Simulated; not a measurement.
# Ba3As4Li4, r2SCAN: a self-consistent calculation at fixed positions

Program: an electronic-structure code (development build), plane waves with its own PAW datasets. The cell is strained, with displaced atoms. It was generated, and needn't be a real material.

## Input

Lengths are in Å, energies in eV and positions fractional. Keys for the starting density, mixing and convergence are left out.

```yaml
crystal:
  lattice:
    - [-0.040883, 7.167001, 0.049522]
    - [4.697212, -0.026805, 0.100977]
    - [2.160246, 3.516102, -7.736239]
  atoms:
    - { symbol: Ba, position: [0.980711, 0.969441, 0.0209] }
    - { symbol: Ba, position: [0.628438, 0.084389, 0.756636] }
    - { symbol: Ba, position: [0.356646, 0.861043, 0.260499] }
    - { symbol: As, position: [0.689234, 0.496055, 0.004791] }
    - { symbol: As, position: [0.333821, 0.511262, 0.992836] }
    - { symbol: As, position: [0.223051, 0.218927, 0.574197] }
    - { symbol: As, position: [0.798037, 0.85192, 0.411716] }
    - { symbol: Li, position: [0.61567, 0.294413, 0.359963] }
    - { symbol: Li, position: [0.020833, 0.319167, 0.385822] }
    - { symbol: Li, position: [0.383384, 0.687212, 0.628804] }
    - { symbol: Li, position: [0.972034, 0.691382, 0.630825] }
kpoints:
  mp_grid: { grid: [3, 4, 3], shift: [0.5, 0.0, 0.0] }
magnetization:
  spin_polarized: false
scf:
  occupations: { method: fermi_dirac }
  lower_state_search: "off"
hamiltonian:
  pseudopotentials: { kind: paw }
  xc: r2scan
basis:
  ecutwfc: 500
```

## Result

- Free energy: -38183.7891 eV per cell, -3471.2536 eV per atom (its zero depends on the PAW datasets)
- Energy extrapolated to zero smearing: -38183.7803 eV per cell
- Valence electrons: 102
- k-points at the start of the run: 19
- Spin: not polarised

Electrons near each atom are the smooth valence density's integral over a sphere (radii in Å: Ba 1.40, As 1.40, Li 1.40). The spheres may overlap, only waves up to 11 Å⁻¹ are summed, and the values aren't ionic charges.

| Atom | Electrons |
|---|---|
| Ba 1 | 7.41 |
| Ba 2 | 7.42 |
| Ba 3 | 7.40 |
| As 4 | 14.13 |
| As 5 | 14.11 |
| As 6 | 14.11 |
| As 7 | 14.16 |
| Li 8 | 2.72 |
| Li 9 | 2.71 |
| Li 10 | 2.63 |
| Li 11 | 2.63 |

Long-wave Fourier components of the smooth valence density, as its integral over the cell times exp(-iG·r), in electrons:

| h k l | d, Å | Re | Im |
|---|---|---|---|
| 0 0 1 | 7.806 | 3.99 | -1.88 |
| 1 0 0 | 6.548 | -6.81 | 0.99 |
| 1 0 1 | 6.478 | -6.43 | 0.87 |
| 0 1 0 | 4.549 | -3.41 | 0.95 |
| 0 1 1 | 4.442 | -13.1 | 1.15 |
| 1 0 -1 | 4.239 | -17.0 | 4.80 |
| 1 0 2 | 4.183 | -15.2 | -1.34 |
| 1 -1 0 | 3.948 | 25.0 | 4.15 |
| 1 1 1 | 3.905 | 26.5 | -7.43 |
| 0 0 2 | 3.903 | 30.2 | 1.21 |
| 2 0 1 | 3.583 | 14.5 | 0.80 |
| 1 -1 1 | 3.564 | -4.13 | -4.47 |
| 0 1 -1 | 3.562 | -33.7 | 5.76 |
| 1 1 0 | 3.555 | -0.92 | 5.68 |

This state isn't known to be the ground state.
